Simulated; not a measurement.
# Sc2Ge2Au2, a composed functional: a self-consistent calculation at fixed positions

Program: an electronic-structure code (development build), plane waves with its own PAW datasets. The cell is strained, with displaced atoms. It was generated, and needn't be a real material.

## Input

Lengths are in Å, energies in eV and positions fractional. Keys for the starting density, mixing and convergence are left out.

```yaml
crystal:
  lattice:
    - [2.145255, 3.588958, 0.145702]
    - [-2.218309, 3.631136, 0.146958]
    - [-0.001996, 0.268491, 6.735522]
  atoms:
    - { symbol: Sc, position: [0.014751, 0.972018, 0.987902] }
    - { symbol: Sc, position: [0.011407, 0.973153, 0.508372] }
    - { symbol: Ge, position: [0.347563, 0.329345, 0.288635] }
    - { symbol: Ge, position: [0.684281, 0.663576, 0.802714] }
    - { symbol: Au, position: [0.336431, 0.303552, 0.72156] }
    - { symbol: Au, position: [0.645582, 0.682957, 0.217887] }
kpoints:
  mp_grid: { grid: [5, 5, 3], shift: [0.0, 0.5, 0.0] }
magnetization:
  spin_polarized: false
scf:
  occupations: { method: gaussian, width: 0.017 }
  lower_state_search: "off"
hamiltonian:
  pseudopotentials: { kind: paw }
  xc:
    exchange: { pbe: { weight: 1.0, kappa: 0.743, mu: 0.271 } }
    correlation: { pbe: { weight: 1.0, beta: 0.0487 } }
basis:
  ecutwfc: 420
```

## Result

- Free energy: -39432.2442 eV per cell, -6572.0407 eV per atom (its zero depends on the PAW datasets)
- Energy extrapolated to zero smearing: -39432.2440 eV per cell
- Valence electrons: 88
- k-points at the start of the run: 38
- Spin: not polarised

Electrons near each atom are the smooth valence density's integral over a sphere (radii in Å: Sc 1.40, Ge 1.40, Au 1.40). The spheres may overlap, only waves up to 11 Å⁻¹ are summed, and the values aren't ionic charges.

| Atom | Electrons |
|---|---|
| Sc 1 | 9.67 |
| Sc 2 | 9.57 |
| Ge 3 | 13.32 |
| Ge 4 | 13.36 |
| Au 5 | 18.17 |
| Au 6 | 18.18 |

Long-wave Fourier components of the smooth valence density, as the integral over the cell of the density times exp(-iG·r), in electrons:

| h k l | d, Å | Re | Im |
|---|---|---|---|
| 0 0 1 | 6.719 | 1.46 | 0.98 |
| 0 1 0 | 3.765 | -6.28 | 1.91 |
| 1 0 0 | 3.699 | -11.2 | -1.05 |
| 1 1 0 | 3.601 | -11.4 | 0.66 |
| 0 0 2 | 3.360 | -27.3 | 2.01 |
| 0 1 1 | 3.344 | 5.23 | 11.2 |
| 1 0 1 | 3.299 | 3.28 | 12.7 |
| 1 1 1 | 3.285 | -4.39 | -11.3 |
| 0 1 -1 | 3.228 | -6.60 | 7.86 |
| 1 0 -1 | 3.185 | -3.67 | 4.93 |
| 1 1 -1 | 3.073 | 2.75 | -6.33 |
| 1 1 2 | 2.561 | 28.5 | -0.09 |
| 0 1 2 | 2.560 | 24.0 | 1.40 |
| 1 0 2 | 2.540 | 26.8 | -0.29 |

This state isn't known to be the ground state.
